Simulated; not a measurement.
# F4Ge, PBE: a self-consistent calculation at fixed positions

Program: an electronic-structure code (development build), plane waves with its own PAW datasets. The cell is strained, with displaced atoms. It was generated, and needn't be a real material.

## Input

Lengths are in Å, energies in eV and positions fractional. Keys for the starting density, mixing and convergence are left out.

```yaml
crystal:
  lattice:
    - [-2.677156, 2.684445, 2.699516]
    - [2.694343, -2.676357, 2.708615]
    - [2.650707, 2.649908, -2.691428]
  atoms:
    - { symbol: F, position: [0.309992, 0.311486, 0.328634] }
    - { symbol: F, position: [0.654903, 0.991273, 0.982575] }
    - { symbol: F, position: [0.97436, 0.977536, 0.642471] }
    - { symbol: F, position: [0.975954, 0.594402, 0.955708] }
    - { symbol: Ge, position: [0.999726, 0.024499, 0.004644] }
kpoints:
  mp_grid: { grid: [5, 5, 5], shift: [0.5, 0.0, 0.0] }
magnetization:
  spin_polarized: false
scf:
  occupations: { method: fermi_dirac }
  lower_state_search: "off"
hamiltonian:
  pseudopotentials: { kind: paw }
  xc: pbe
basis:
  ecutwfc: 420
```

## Result

- Free energy: -7525.5141 eV per cell, -1505.1028 eV per atom (its zero depends on the PAW datasets)
- Energy extrapolated to zero smearing: -7525.5141 eV per cell
- Valence electrons: 42
- k-points at the start of the run: 63
- Spin: not polarised

Electrons near each atom are the smooth valence density's integral over a sphere (radii in Å: F 0.96, Ge 1.40). The spheres may overlap, only waves up to 11 Å⁻¹ are summed, and the values aren't ionic charges.

| Atom | Electrons |
|---|---|
| F 1 | 7.07 |
| F 2 | 6.93 |
| F 3 | 6.89 |
| F 4 | 6.68 |
| Ge 5 | 18.28 |

Long-wave Fourier components of the smooth valence density, as its integral over the cell times exp(-iG·r), in electrons:

| h k l | d, Å | Re | Im |
|---|---|---|---|
| 0 1 0 | 3.814 | 15.0 | -2.57 |
| 1 0 0 | 3.804 | 16.8 | 1.31 |
| 1 -1 0 | 3.794 | 14.8 | 2.83 |
| 0 1 -1 | 3.792 | 15.4 | -1.51 |
| 1 0 -1 | 3.789 | 16.6 | 0.33 |
| 0 0 1 | 3.757 | 15.6 | 1.45 |
| 1 1 -1 | 2.704 | -0.83 | -3.04 |
| 1 -1 -1 | 2.672 | -3.51 | 4.39 |
| 1 -1 1 | 2.667 | -2.54 | 0.25 |
| 0 2 -1 | 2.205 | 9.63 | -15.0 |
| 1 1 0 | 2.202 | 2.18 | 8.60 |
| 2 0 -1 | 2.200 | 7.55 | -12.0 |
| 1 -2 0 | 2.196 | 9.17 | 14.2 |
| 1 -2 1 | 2.191 | 7.03 | 13.6 |

This state isn't known to be the ground state.
